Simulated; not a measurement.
# Tl4Se3, a composed functional: a self-consistent calculation at fixed positions

Program: an electronic-structure code (development build), plane waves with its own PAW datasets. The cell is a crystal's, with a point defect. It was generated, and needn't be a real material.

## Input

Lengths are in Å, energies in eV and positions fractional. Keys for the starting density, mixing and convergence are left out.

```yaml
crystal:
  lattice:
    - [-4.221471, 4.011925, 3.490843]
    - [4.13853, -4.16238, 3.568195]
    - [4.162635, 4.103544, -3.663222]
  atoms:
    - { symbol: Tl, position: [0.251972, 0.239257, 0.992589] }
    - { symbol: Tl, position: [0.74701, 0.729583, 0.000644] }
    - { symbol: Tl, position: [0.754539, 0.255988, 0.507978] }
    - { symbol: Tl, position: [0.240976, 0.736753, 0.490785] }
    - { symbol: Se, position: [0.683326, 0.185944, 0.868389] }
    - { symbol: Se, position: [0.166441, 0.327161, 0.482621] }
    - { symbol: Se, position: [0.829677, 0.68503, 0.506825] }
kpoints:
  mp_grid: { grid: [4, 4, 3], shift: [0.0, 0.0, 0.0] }
magnetization:
  spin_polarized: false
scf:
  occupations: { method: tetrahedron }
  lower_state_search: "off"
hamiltonian:
  pseudopotentials: { kind: paw }
  xc:
    exchange: { pbe: { weight: 1.0, kappa: 0.84, mu: 0.2156 } }
    correlation: { pbe: { weight: 1.0, beta: 0.036 } }
basis:
  ecutwfc: 420
```

## Result

- Free energy: -62294.3310 eV per cell, -8899.1901 eV per atom (its zero depends on the PAW datasets)
- Valence electrons: 100
- k-points at the start of the run: 26
- Spin: not polarised

Electrons near each atom are the smooth valence density's integral over a sphere (radii in Å: Tl 1.40, Se 1.40). The spheres may overlap, only waves up to 11 Å⁻¹ are summed, and the values aren't ionic charges.

| Atom | Electrons |
|---|---|
| Tl 1 | 11.14 |
| Tl 2 | 11.13 |
| Tl 3 | 11.27 |
| Tl 4 | 11.31 |
| Se 5 | 14.89 |
| Se 6 | 14.95 |
| Se 7 | 14.91 |

Long-wave Fourier components of the smooth valence density, as its integral over the cell times exp(-iG·r), in electrons:

| h k l | d, Å | Re | Im |
|---|---|---|---|
| 1 -1 0 | 5.844 | 1.98 | -1.25 |
| 0 0 1 | 5.757 | -18.8 | 9.92 |
| 0 1 -1 | 5.438 | 7.17 | -14.0 |
| 1 0 -1 | 5.438 | -6.90 | 13.3 |
| 0 1 0 | 5.312 | -8.43 | -12.6 |
| 1 0 0 | 5.212 | 8.52 | 13.0 |
| 1 -1 -1 | 4.149 | 10.7 | 6.71 |
| 1 -1 1 | 4.055 | 14.1 | -11.9 |
| 1 1 -1 | 3.526 | 4.07 | -3.29 |
| 1 0 -2 | 3.312 | 17.1 | 3.40 |
| 1 -2 1 | 3.290 | 26.3 | -7.37 |
| 2 -1 -1 | 3.290 | -28.0 | -11.2 |
| 0 1 -2 | 3.287 | -24.3 | -2.32 |
| 1 -2 0 | 3.286 | -26.5 | -12.6 |

This state isn't known to be the ground state.
